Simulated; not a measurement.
# S8W2Co2, PBE: a self-consistent calculation at fixed positions

Program: an electronic-structure code (development build), plane waves with its own PAW datasets. The cell is a known structure type with other elements put in, then strained and with its atoms displaced. It was generated, and needn't be a real material.

## Input

Lengths are in Å, energies in eV and positions fractional. Keys for the starting density, mixing and convergence are left out.

```yaml
crystal:
  lattice:
    - [5.78021, -0.008683, -0.03675]
    - [-0.010575, 7.138501, -0.073441]
    - [-0.038967, -0.063939, 6.188317]
  atoms:
    - { symbol: S, position: [0.258477, 0.376745, 0.36117] }
    - { symbol: S, position: [0.768089, 0.385878, 0.131777] }
    - { symbol: S, position: [0.733927, 0.602837, 0.630194] }
    - { symbol: S, position: [0.249098, 0.620844, 0.884971] }
    - { symbol: W, position: [0.005499, 0.173826, 0.250486] }
    - { symbol: W, position: [0.006209, 0.812739, 0.770328] }
    - { symbol: S, position: [0.228233, 0.109825, 0.94024] }
    - { symbol: S, position: [0.7891, 0.108748, 0.548832] }
    - { symbol: S, position: [0.789845, 0.90438, 0.058588] }
    - { symbol: S, position: [0.247233, 0.891025, 0.443075] }
    - { symbol: Co, position: [0.481485, 0.673494, 0.235609] }
    - { symbol: Co, position: [0.499074, 0.32792, 0.739275] }
kpoints:
  mp_grid: { grid: [3, 3, 3], shift: [0.0, 0.0, 0.0] }
magnetization:
  spin_polarized: false
scf:
  occupations: { method: fermi_dirac }
  lower_state_search: "off"
hamiltonian:
  pseudopotentials: { kind: paw }
  xc: pbe
basis:
  ecutwfc: 420
```

## Result

- Free energy: -38237.6434 eV per cell, -3186.4703 eV per atom (its zero depends on the PAW datasets)
- Energy extrapolated to zero smearing: -38237.4169 eV per cell
- Valence electrons: 110
- k-points at the start of the run: 14
- Spin: not polarised

Electrons near each atom are the smooth valence density's integral over a sphere (radii in Å: S 1.32, W 1.40, Co 1.39). The spheres may overlap, only waves up to 11 Å⁻¹ are summed, and the values aren't ionic charges.

| Atom | Electrons |
|---|---|
| S 1 | 5.41 |
| S 2 | 5.35 |
| S 3 | 5.25 |
| S 4 | 5.51 |
| W 5 | 12.81 |
| W 6 | 12.63 |
| S 7 | 5.32 |
| S 8 | 5.31 |
| S 9 | 5.39 |
| S 10 | 5.21 |
| Co 11 | 16.05 |
| Co 12 | 16.02 |

Long-wave Fourier components of the smooth valence density, as its integral over the cell times exp(-iG·r), in electrons:

| h k l | d, Å | Re | Im |
|---|---|---|---|
| 0 1 0 | 7.137 | -3.67 | -0.22 |
| 0 0 1 | 6.187 | 2.14 | -0.83 |
| 1 0 0 | 5.780 | -4.93 | -3.01 |
| 0 1 -1 | 4.723 | -2.43 | 4.56 |
| 0 1 1 | 4.628 | 3.12 | 2.52 |
| 1 -1 0 | 4.499 | 22.2 | 0.50 |
| 1 1 0 | 4.485 | 26.1 | -0.29 |
| 1 0 -1 | 4.251 | 3.77 | -0.12 |
| 1 0 1 | 4.197 | 0.41 | -1.22 |
| 1 1 -1 | 3.671 | 37.0 | 1.41 |
| 1 -1 1 | 3.644 | 42.1 | 1.59 |
| 1 -1 -1 | 3.633 | -38.5 | 0.15 |
| 1 1 1 | 3.592 | -38.5 | -0.78 |
| 0 2 0 | 3.569 | -21.7 | -0.85 |

This state isn't known to be the ground state.
